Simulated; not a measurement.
# Lu4Ba3O8, r2SCAN: a self-consistent calculation at fixed positions

Program: an electronic-structure code (development build), plane waves with its own PAW datasets. The cell is a crystal's, with a point defect. It was generated, and needn't be a real material.

## Input

Lengths are in Å, energies in eV and positions fractional. Keys for the starting density, mixing and convergence are left out.

```yaml
crystal:
  lattice:
    - [3.08998, 5.345115, 0.128155]
    - [-3.024415, 5.307261, 0.003925]
    - [0.148132, -3.446449, 8.300947]
  atoms:
    - { symbol: Lu, position: [0.452179, 0.421216, 0.294758] }
    - { symbol: Ba, position: [0.98312, 0.010693, 0.005119] }
    - { symbol: Lu, position: [0.851149, 0.866149, 0.611098] }
    - { symbol: Ba, position: [0.176884, 0.164503, 0.521775] }
    - { symbol: Lu, position: [0.730778, 0.739818, 0.199416] }
    - { symbol: Lu, position: [0.321325, 0.305463, 0.941991] }
    - { symbol: Ba, position: [0.588483, 0.58453, 0.766701] }
    - { symbol: O, position: [0.169005, 0.009193, 0.769478] }
    - { symbol: O, position: [0.606965, 0.161885, 0.765062] }
    - { symbol: O, position: [0.02302, 0.59512, 0.772568] }
    - { symbol: O, position: [0.689643, 0.114302, 0.408108] }
    - { symbol: O, position: [0.602247, 0.71151, 0.420731] }
    - { symbol: O, position: [0.043942, 0.474284, 0.105235] }
    - { symbol: O, position: [0.585714, 0.070395, 0.116982] }
    - { symbol: O, position: [0.504788, 0.566674, 0.128521] }
kpoints:
  mp_grid: { grid: [4, 4, 2], shift: [0.5, 0.5, 0.5] }
magnetization:
  spin_polarized: false
scf:
  occupations: { method: fermi_dirac, width: 0.0562 }
  lower_state_search: "off"
hamiltonian:
  pseudopotentials: { kind: paw }
  xc: r2scan
basis:
  ecutwfc: 500
```

## Result

- Free energy: -81442.4845 eV per cell, -5429.4990 eV per atom (its zero depends on the PAW datasets)
- Energy extrapolated to zero smearing: -81442.4839 eV per cell
- Valence electrons: 178
- k-points at the start of the run: 16
- Spin: not polarised

Electrons near each atom are the smooth valence density's integral over a sphere (radii in Å: Lu 1.40, Ba 1.40, O 0.95). The spheres may overlap, only waves up to 11 Å⁻¹ are summed, and the values aren't ionic charges.

| Atom | Electrons |
|---|---|
| Lu 1 | 23.23 |
| Ba 2 | 7.41 |
| Lu 3 | 23.09 |
| Ba 4 | 7.37 |
| Lu 5 | 23.48 |
| Lu 6 | 23.03 |
| Ba 7 | 7.41 |
| O 8 | 5.67 |
| O 9 | 5.75 |
| O 10 | 5.70 |
| O 11 | 5.70 |
| O 12 | 5.69 |
| O 13 | 5.76 |
| O 14 | 5.82 |
| O 15 | 5.79 |

Long-wave Fourier components of the smooth valence density, as its integral over the cell times exp(-iG·r), in electrons:

| h k l | d, Å | Re | Im |
|---|---|---|---|
| 0 0 1 | 8.338 | 10.6 | -12.4 |
| 1 0 0 | 5.261 | -23.4 | 18.9 |
| 1 1 -1 | 5.182 | -10.7 | -0.20 |
| 0 1 0 | 5.137 | -7.98 | 3.25 |
| 1 1 0 | 4.943 | -24.2 | 43.9 |
| 0 1 -1 | 4.899 | -23.2 | -45.2 |
| 1 0 -1 | 4.819 | -22.2 | -54.6 |
| 0 0 2 | 4.169 | -18.0 | -10.7 |
| 1 0 1 | 4.154 | 7.47 | 9.65 |
| 1 1 -2 | 4.006 | -9.16 | -15.8 |
| 0 1 1 | 3.987 | -8.71 | 7.27 |
| 1 1 1 | 3.691 | -18.6 | -0.10 |
| 0 1 -2 | 3.671 | -18.2 | -3.56 |
| 1 0 -2 | 3.563 | -16.1 | 4.44 |

This state isn't known to be the ground state.
